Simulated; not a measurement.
# Si3SnB, r2SCAN: a self-consistent calculation at fixed positions

Program: an electronic-structure code (development build), plane waves with its own PAW datasets. The cell is a known structure type with other elements put in, then strained and with its atoms displaced. It was generated, and needn't be a real material.

## Input

Lengths are in Å, energies in eV and positions fractional. Keys for the starting density, mixing and convergence are left out.

```yaml
crystal:
  lattice:
    - [4.407828, 0.005956, -0.032708]
    - [0.005956, 4.27988, -0.003071]
    - [-0.032708, -0.003071, 4.247967]
  atoms:
    - { symbol: Si, position: [0.019395, 0.50909, 0.517001] }
    - { symbol: Si, position: [0.474126, 0.036439, 0.509587] }
    - { symbol: Si, position: [0.502077, 0.550706, 0.000423] }
    - { symbol: Sn, position: [0.011313, 0.014563, 0.989501] }
    - { symbol: B, position: [0.510584, 0.529574, 0.476116] }
kpoints:
  mp_grid: { grid: [4, 4, 4], shift: [0.0, 0.5, 0.5] }
magnetization:
  spin_polarized: false
scf:
  occupations: { method: fermi_dirac }
  lower_state_search: "off"
hamiltonian:
  pseudopotentials: { kind: paw }
  xc: r2scan
basis:
  ecutwfc: 500
```

## Result

- Free energy: -8108.3786 eV per cell, -1621.6757 eV per atom (its zero depends on the PAW datasets)
- Energy extrapolated to zero smearing: -8108.3519 eV per cell
- Valence electrons: 29
- k-points at the start of the run: 32
- Spin: not polarised

Electrons near each atom are the smooth valence density's integral over a sphere (radii in Å: Si 1.40, Sn 1.40, B 1.15). The spheres may overlap, only waves up to 11 Å⁻¹ are summed, and the values aren't ionic charges.

| Atom | Electrons |
|---|---|
| Si 1 | 3.24 |
| Si 2 | 3.27 |
| Si 3 | 3.30 |
| Sn 4 | 12.26 |
| B 5 | 3.06 |

Long-wave Fourier components of the smooth valence density, as its integral over the cell times exp(-iG·r), in electrons:

| h k l | d, Å | Re | Im |
|---|---|---|---|
| 1 0 0 | 4.407 | 6.26 | -1.20 |
| 0 1 0 | 4.280 | 6.25 | -0.26 |
| 0 0 1 | 4.248 | 6.22 | 0.72 |
| 1 0 -1 | 3.082 | 8.58 | -1.19 |
| 1 1 0 | 3.075 | 8.51 | -1.82 |
| 1 -1 0 | 3.066 | 8.71 | 0.34 |
| 1 0 1 | 3.036 | 8.64 | 0.47 |
| 0 1 -1 | 3.017 | 8.51 | -1.20 |
| 0 1 1 | 3.013 | 8.69 | 0.23 |
| 1 1 -1 | 2.504 | 7.16 | -1.31 |
| 1 -1 -1 | 2.497 | 7.15 | 0.16 |
| 1 1 1 | 2.477 | 7.05 | -0.92 |
| 1 -1 1 | 2.475 | 7.07 | 0.52 |
| 2 0 0 | 2.204 | 7.03 | -0.89 |

This state isn't known to be the ground state.
